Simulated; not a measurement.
# Y2O4Cu2, PBE: a self-consistent calculation at fixed positions

Program: an electronic-structure code (development build), plane waves with its own PAW datasets. The cell matches entry 1531596 of the Crystallography Open Database, at 1.002 times its volume per atom.

## Input

Lengths are in Å, energies in eV and positions fractional. Keys for the starting density, mixing and convergence are left out.

```yaml
crystal:
  lattice:
    - [1.770273, 3.066199, 0.0]
    - [-1.770273, 3.066199, 0.0]
    - [0.0, 0.0, 11.408948]
  atoms:
    - { symbol: "Y", position: [0.0, 0.0, 0.0] }
    - { symbol: "Y", position: [0.0, 0.0, 0.5] }
    - { symbol: O, position: [0.3333, 0.3334, 0.0905] }
    - { symbol: O, position: [0.6666, 0.6667, 0.5905] }
    - { symbol: O, position: [0.3333, 0.3334, 0.4095] }
    - { symbol: O, position: [0.6667, 0.6667, 0.9095] }
    - { symbol: Cu, position: [0.3333, 0.3334, 0.25] }
    - { symbol: Cu, position: [0.6666, 0.6667, 0.75] }
kpoints:
  mp_grid: { grid: [6, 6, 2], shift: [0.0, 0.0, 0.5] }
magnetization:
  spin_polarized: false
scf:
  occupations: { method: fermi_dirac, width: 0.0711 }
  lower_state_search: "off"
hamiltonian:
  pseudopotentials: { kind: paw }
  xc: pbe
basis:
  ecutwfc: 420
```

## Result

- Free energy: -23226.6407 eV per cell, -2903.3301 eV per atom (its zero depends on the PAW datasets)
- Energy extrapolated to zero smearing: -23226.6407 eV per cell
- Valence electrons: 84
- k-points at the start of the run: 36
- Spin: not polarised

Electrons near each atom are the smooth valence density's integral over a sphere (radii in Å: Y 1.40, O 0.95, Cu 1.40). The spheres may overlap, only waves up to 11 Å⁻¹ are summed, and the values aren't ionic charges.

| Atom | Electrons |
|---|---|
| Y 1 | 9.02 |
| Y 2 | 9.02 |
| O 3 | 5.74 |
| O 4 | 5.74 |
| O 5 | 5.74 |
| O 6 | 5.74 |
| Cu 7 | 19.06 |
| Cu 8 | 19.06 |

Long-wave Fourier components of the smooth valence density, as its integral over the cell times exp(-iG·r), in electrons:

| h k l | d, Å | Re | Im |
|---|---|---|---|
| 0 0 2 | 5.705 | -8.37 | 0.00 |
| 0 1 0 | 3.066 | -13.1 | 0.01 |
| 1 0 0 | 3.066 | -13.1 | -0.01 |
| 1 1 0 | 3.066 | -13.1 | 0.00 |
| 0 1 1 | 2.961 | -33.4 | 0.01 |
| 0 1 -1 | 2.961 | 33.4 | -0.01 |
| 1 0 1 | 2.961 | -33.4 | -0.01 |
| 1 0 -1 | 2.961 | 33.4 | 0.01 |
| 1 1 1 | 2.961 | 33.4 | 0.00 |
| 1 1 -1 | 2.961 | -33.4 | 0.00 |
| 0 0 4 | 2.852 | 27.3 | 0.00 |
| 0 1 2 | 2.701 | 19.6 | 0.00 |
| 0 1 -2 | 2.701 | 19.6 | 0.00 |
| 1 0 2 | 2.701 | 19.6 | 0.01 |

This state isn't known to be the ground state.
